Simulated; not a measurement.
# Ag3BO3, PBEsol: a self-consistent calculation at fixed positions

Program: an electronic-structure code (development build), plane waves with its own PAW datasets. The cell is strained, with displaced atoms. It was generated, and needn't be a real material.

## Input

Lengths are in Å, energies in eV and positions fractional. Keys for the starting density, mixing and convergence are left out.

```yaml
crystal:
  lattice:
    - [4.850103, 2.678425, 1.188348]
    - [-5.000455, 2.971787, 1.105032]
    - [0.178883, -5.628871, 1.092722]
  atoms:
    - { symbol: Ag, position: [0.492683, 0.488807, 0.988369] }
    - { symbol: Ag, position: [0.999306, 0.510674, 0.50323] }
    - { symbol: Ag, position: [0.488064, 0.995009, 0.493396] }
    - { symbol: B, position: [0.991748, 0.994376, 0.998888] }
    - { symbol: O, position: [0.848967, 0.128221, 0.9856] }
    - { symbol: O, position: [0.002541, 0.862297, 0.139942] }
    - { symbol: O, position: [0.1302, 0.002791, 0.855215] }
kpoints:
  mp_grid: { grid: [6, 6, 6], shift: [0.0, 0.0, 0.0] }
magnetization:
  spin_polarized: false
scf:
  occupations: { method: fermi_dirac }
  lower_state_search: "off"
hamiltonian:
  pseudopotentials: { kind: paw }
  xc: pbesol
basis:
  ecutwfc: 420
```

## Result

- Free energy: -24399.8526 eV per cell, -3485.6932 eV per atom (its zero depends on the PAW datasets)
- Energy extrapolated to zero smearing: -24399.8426 eV per cell
- Valence electrons: 78
- k-points at the start of the run: 112
- Spin: not polarised

Electrons near each atom are the smooth valence density's integral over a sphere (radii in Å: Ag 1.40, B 1.15, O 0.95). The spheres may overlap, only waves up to 11 Å⁻¹ are summed, and the values aren't ionic charges.

| Atom | Electrons |
|---|---|
| Ag 1 | 18.06 |
| Ag 2 | 18.08 |
| Ag 3 | 18.04 |
| B 4 | 5.51 |
| O 5 | 5.82 |
| O 6 | 5.83 |
| O 7 | 5.86 |

Long-wave Fourier components of the smooth valence density, as its integral over the cell times exp(-iG·r), in electrons:

| h k l | d, Å | Re | Im |
|---|---|---|---|
| 0 1 -1 | 5.016 | -8.37 | -3.72 |
| 1 -1 0 | 4.918 | -7.75 | -4.91 |
| 1 0 -1 | 4.763 | -7.75 | 3.46 |
| 1 0 0 | 3.158 | -1.31 | -1.15 |
| 0 1 0 | 3.147 | -0.94 | 0.51 |
| 0 0 1 | 3.128 | -1.44 | 1.19 |
| 1 -2 1 | 2.910 | -14.5 | -0.07 |
| 1 1 -2 | 2.814 | -14.2 | -0.30 |
| 2 -1 -1 | 2.762 | -13.7 | 0.52 |
| 1 -1 1 | 2.686 | 37.9 | 2.54 |
| 1 1 -1 | 2.659 | 38.1 | 1.05 |
| 1 -1 -1 | 2.595 | 37.6 | -0.01 |
| 0 2 -2 | 2.508 | 27.8 | -10.1 |
| 2 -2 0 | 2.459 | 28.3 | -6.98 |

This state isn't known to be the ground state.
